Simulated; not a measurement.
# ScB2, PBE: a self-consistent calculation at fixed positions

Program: an electronic-structure code (development build), plane waves with its own PAW datasets. The cell is strained, with displaced atoms. It was generated, and needn't be a real material.

## Input

Lengths are in Å, energies in eV and positions fractional. Keys for the starting density, mixing and convergence are left out.

```yaml
crystal:
  lattice:
    - [1.54066, 2.578339, 0.010093]
    - [-1.546748, 2.581854, 0.027547]
    - [-0.019504, 0.024284, 3.391654]
  atoms:
    - { symbol: Sc, position: [0.991173, 0.012094, 0.017595] }
    - { symbol: B, position: [0.349997, 0.342176, 0.504343] }
    - { symbol: B, position: [0.67983, 0.679677, 0.496394] }
kpoints:
  mp_grid: { grid: [7, 7, 5], shift: [0.0, 0.5, 0.0] }
magnetization:
  spin_polarized: false
scf:
  occupations: { method: fermi_dirac, width: 0.1013 }
  lower_state_search: "off"
hamiltonian:
  pseudopotentials: { kind: paw }
  xc: pbe
basis:
  ecutwfc: 420
```

## Result

- Free energy: -2449.8560 eV per cell, -816.6187 eV per atom (its zero depends on the PAW datasets)
- Energy extrapolated to zero smearing: -2449.8404 eV per cell
- Valence electrons: 17
- k-points at the start of the run: 123
- Spin: not polarised

Electrons near each atom are the smooth valence density's integral over a sphere (radii in Å: Sc 1.40, B 1.15). The spheres may overlap, only waves up to 11 Å⁻¹ are summed, and the values aren't ionic charges.

| Atom | Electrons |
|---|---|
| Sc 1 | 10.22 |
| B 2 | 3.42 |
| B 3 | 3.43 |

Long-wave Fourier components of the smooth valence density, as its integral over the cell times exp(-iG·r), in electrons:

| h k l | d, Å | Re | Im |
|---|---|---|---|
| 0 0 1 | 3.391 | 3.62 | -0.79 |
| 0 1 0 | 2.652 | 4.51 | -0.35 |
| 1 0 0 | 2.647 | 4.45 | 0.44 |
| 1 1 0 | 2.580 | 4.42 | 0.08 |
| 0 1 1 | 2.107 | 5.00 | -0.86 |
| 1 0 -1 | 2.089 | 4.90 | 0.64 |
| 1 0 1 | 2.084 | 5.00 | -0.31 |
| 0 1 -1 | 2.072 | 4.87 | 0.10 |
| 1 1 1 | 2.068 | 4.83 | -0.66 |
| 1 1 -1 | 2.039 | 4.78 | 0.26 |
| 0 0 2 | 1.696 | 3.46 | -0.66 |
| 1 -1 0 | 1.544 | 2.65 | 0.33 |
| 1 2 0 | 1.504 | 2.43 | -0.24 |
| 2 1 0 | 1.501 | 2.43 | 0.06 |

This state isn't known to be the ground state.
